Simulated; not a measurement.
# Pb2F6, r2SCAN: a self-consistent calculation at fixed positions

Program: an electronic-structure code (development build), plane waves with its own PAW datasets. The cell is a known structure type with other elements put in, then strained and with its atoms displaced. It was generated, and needn't be a real material.

## Input

Lengths are in Å, energies in eV and positions fractional. Keys for the starting density, mixing and convergence are left out.

```yaml
crystal:
  lattice:
    - [0.048201, 4.037796, 4.227542]
    - [4.258384, 0.04769, 4.228054]
    - [4.295444, 4.075368, 0.010629]
  atoms:
    - { symbol: Pb, position: [0.986805, 0.006774, 0.993301] }
    - { symbol: Pb, position: [0.498629, 0.516725, 0.480277] }
    - { symbol: F, position: [0.72659, 0.282029, 0.253401] }
    - { symbol: F, position: [0.248133, 0.75741, 0.257774] }
    - { symbol: F, position: [0.270665, 0.702222, 0.725259] }
    - { symbol: F, position: [0.737353, 0.265067, 0.740579] }
    - { symbol: F, position: [0.278873, 0.263806, 0.70283] }
    - { symbol: F, position: [0.748459, 0.702986, 0.266098] }
kpoints:
  mp_grid: { grid: [4, 4, 4], shift: [0.0, 0.5, 0.5] }
magnetization:
  spin_polarized: false
scf:
  occupations: { method: fermi_dirac }
  lower_state_search: "off"
hamiltonian:
  pseudopotentials: { kind: paw }
  xc: r2scan
basis:
  ecutwfc: 500
```

## Result

- Free energy: -28697.7881 eV per cell, -3587.2235 eV per atom (its zero depends on the PAW datasets)
- Energy extrapolated to zero smearing: -28697.7881 eV per cell
- Valence electrons: 70
- k-points at the start of the run: 32
- Spin: not polarised

Electrons near each atom are the smooth valence density's integral over a sphere (radii in Å: Pb 1.40, F 0.96). The spheres may overlap, only waves up to 11 Å⁻¹ are summed, and the values aren't ionic charges.

| Atom | Electrons |
|---|---|
| Pb 1 | 12.10 |
| Pb 2 | 13.23 |
| F 3 | 6.80 |
| F 4 | 6.86 |
| F 5 | 6.85 |
| F 6 | 6.85 |
| F 7 | 6.78 |
| F 8 | 6.86 |

Long-wave Fourier components of the smooth valence density, as its integral over the cell times exp(-iG·r), in electrons:

| h k l | d, Å | Re | Im |
|---|---|---|---|
| 1 1 1 | 4.852 | -4.39 | 0.10 |
| 0 0 1 | 4.835 | -4.16 | -1.12 |
| 0 1 0 | 4.777 | -5.76 | 0.20 |
| 1 0 0 | 4.777 | -3.31 | 0.80 |
| 0 1 1 | 4.252 | 32.4 | 0.54 |
| 1 1 0 | 4.223 | 32.2 | -0.31 |
| 1 0 1 | 4.032 | 31.0 | 2.83 |
| 1 2 1 | 3.000 | 5.71 | -5.30 |
| 1 0 -1 | 2.992 | 4.70 | 2.45 |
| 1 1 2 | 2.956 | 3.98 | 2.49 |
| 2 1 1 | 2.920 | 3.63 | 2.31 |
| 0 1 -1 | 2.913 | 4.13 | -1.67 |
| 1 -1 0 | 2.896 | 4.13 | -1.19 |
| 1 2 2 | 2.567 | 3.32 | 1.33 |

This state isn't known to be the ground state.
